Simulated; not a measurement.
# K2Cl2O4, a composed functional: a self-consistent calculation at fixed positions

Program: an electronic-structure code (development build), plane waves with its own PAW datasets. The cell matches entry 2014618 of the Crystallography Open Database, at 1.015 times its volume per atom.

## Input

Lengths are in Å, energies in eV and positions fractional. Keys for the starting density, mixing and convergence are left out.

```yaml
crystal:
  lattice:
    - [3.08715636, 3.20532502, 0.0]
    - [3.08715636, -3.20532502, 0.0]
    - [0.0, 0.0, -7.41116483]
  atoms:
    - { symbol: K, position: [0.0, 0.0, 0.0] }
    - { symbol: K, position: [0.0, 0.0, 0.5] }
    - { symbol: Cl, position: [0.46861, 0.53139, 0.75] }
    - { symbol: Cl, position: [0.53139, 0.46861, 0.25] }
    - { symbol: O, position: [0.1184, 0.469, 0.75] }
    - { symbol: O, position: [0.8816, 0.531, 0.25] }
    - { symbol: O, position: [0.469, 0.1184, 0.25] }
    - { symbol: O, position: [0.531, 0.8816, 0.75] }
kpoints:
  mp_grid: { grid: [4, 4, 3], shift: [0.5, 0.5, 0.5] }
magnetization:
  spin_polarized: false
scf:
  occupations: { method: fermi_dirac }
  lower_state_search: "off"
hamiltonian:
  pseudopotentials: { kind: paw }
  xc: { exchange: { slater: 0.5, rpw86: 0.5 }, correlation: pbe }
basis:
  ecutwfc: 420
```

## Result

- Free energy: -7388.9365 eV per cell, -923.6171 eV per atom (its zero depends on the PAW datasets)
- Energy extrapolated to zero smearing: -7388.9365 eV per cell
- Valence electrons: 56
- k-points at the start of the run: 12
- Spin: not polarised

Electrons near each atom are the smooth valence density's integral over a sphere (radii in Å: K 1.40, Cl 1.28, O 0.95). The spheres may overlap, only waves up to 11 Å⁻¹ are summed, and the values aren't ionic charges.

| Atom | Electrons |
|---|---|
| K 1 | 7.82 |
| K 2 | 7.82 |
| Cl 3 | 7.36 |
| Cl 4 | 7.36 |
| O 5 | 5.73 |
| O 6 | 5.73 |
| O 7 | 5.73 |
| O 8 | 5.73 |

Long-wave Fourier components of the smooth valence density, as its integral over the cell times exp(-iG·r), in electrons:

| h k l | d, Å | Re | Im |
|---|---|---|---|
| 0 1 0 | 4.447 | 1.12 | 0.00 |
| 1 0 0 | 4.447 | 1.12 | 0.00 |
| 0 1 1 | 3.813 | -6.43 | 0.00 |
| 0 1 -1 | 3.813 | 6.43 | 0.00 |
| 1 0 1 | 3.813 | 6.43 | 0.00 |
| 1 0 -1 | 3.813 | -6.43 | 0.00 |
| 0 0 2 | 3.706 | -16.1 | 0.00 |
| 1 -1 0 | 3.205 | 6.43 | 0.00 |
| 1 1 0 | 3.087 | 1.63 | 0.00 |
| 1 -1 1 | 2.942 | -16.4 | 0.00 |
| 1 -1 -1 | 2.942 | 16.4 | 0.00 |
| 0 1 2 | 2.847 | 17.4 | 0.00 |
| 0 1 -2 | 2.847 | 17.4 | 0.00 |
| 1 0 2 | 2.847 | 17.4 | 0.00 |

This state isn't known to be the ground state.
